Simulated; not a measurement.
# Mg2Na2Sb2, r2SCAN: a self-consistent calculation at fixed positions

Program: an electronic-structure code (development build), plane waves with its own PAW datasets. The cell is a known structure type with other elements put in, at an estimated volume. It was generated, and needn't be a real material.

## Input

Lengths are in Å, energies in eV and positions fractional. Keys for the starting density, mixing and convergence are left out.

```yaml
crystal:
  lattice:
    - [4.561821, 0.0, 0.0]
    - [0.0, 4.561821, 0.0]
    - [0.0, 0.0, 7.363699]
  atoms:
    - { symbol: Mg, position: [0.0, 0.0, 0.0] }
    - { symbol: Mg, position: [0.5, 0.5, 0.0] }
    - { symbol: Na, position: [0.5, 0.0, 0.6539] }
    - { symbol: Na, position: [0.0, 0.5, 0.3461] }
    - { symbol: Sb, position: [0.5, 0.0, 0.2234] }
    - { symbol: Sb, position: [0.0, 0.5, 0.7766] }
kpoints:
  mp_grid: { grid: [4, 4, 3], shift: [0.0, 0.0, 0.0] }
magnetization:
  spin_polarized: false
scf:
  occupations: { method: cold, width: 0.0481 }
  lower_state_search: "off"
hamiltonian:
  pseudopotentials: { kind: paw }
  xc: r2scan
basis:
  ecutwfc: 500
```

## Result

- Free energy: -19832.0696 eV per cell, -3305.3449 eV per atom (its zero depends on the PAW datasets)
- Energy extrapolated to zero smearing: -19832.0696 eV per cell
- Valence electrons: 68
- k-points at the start of the run: 12
- Spin: not polarised

Electrons near each atom are the smooth valence density's integral over a sphere (radii in Å: Mg 1.40, Na 1.40, Sb 1.40). The spheres may overlap, only waves up to 11 Å⁻¹ are summed, and the values aren't ionic charges.

| Atom | Electrons |
|---|---|
| Mg 1 | 9.00 |
| Mg 2 | 9.00 |
| Na 3 | 8.22 |
| Na 4 | 8.22 |
| Sb 5 | 13.31 |
| Sb 6 | 13.31 |

Long-wave Fourier components of the smooth valence density, as its integral over the cell times exp(-iG·r), in electrons:

| h k l | d, Å | Re | Im |
|---|---|---|---|
| 0 0 1 | 7.364 | 13.5 | 0.00 |
| 0 1 1 | 3.878 | 0.00 | -9.39 |
| 0 1 -1 | 3.878 | 0.00 | 9.39 |
| 1 0 1 | 3.878 | 0.00 | 9.39 |
| 1 0 -1 | 3.878 | 0.00 | -9.39 |
| 0 0 2 | 3.682 | -9.42 | 0.00 |
| 1 1 0 | 3.226 | -18.0 | 0.00 |
| 1 -1 0 | 3.226 | -18.0 | 0.00 |
| 1 1 1 | 2.955 | 18.6 | 0.00 |
| 1 1 -1 | 2.955 | 18.6 | 0.00 |
| 1 -1 1 | 2.955 | 18.6 | 0.00 |
| 1 -1 -1 | 2.955 | 18.6 | 0.00 |
| 0 1 2 | 2.865 | 0.00 | -17.9 |
| 0 1 -2 | 2.865 | 0.00 | 17.9 |

This state isn't known to be the ground state.
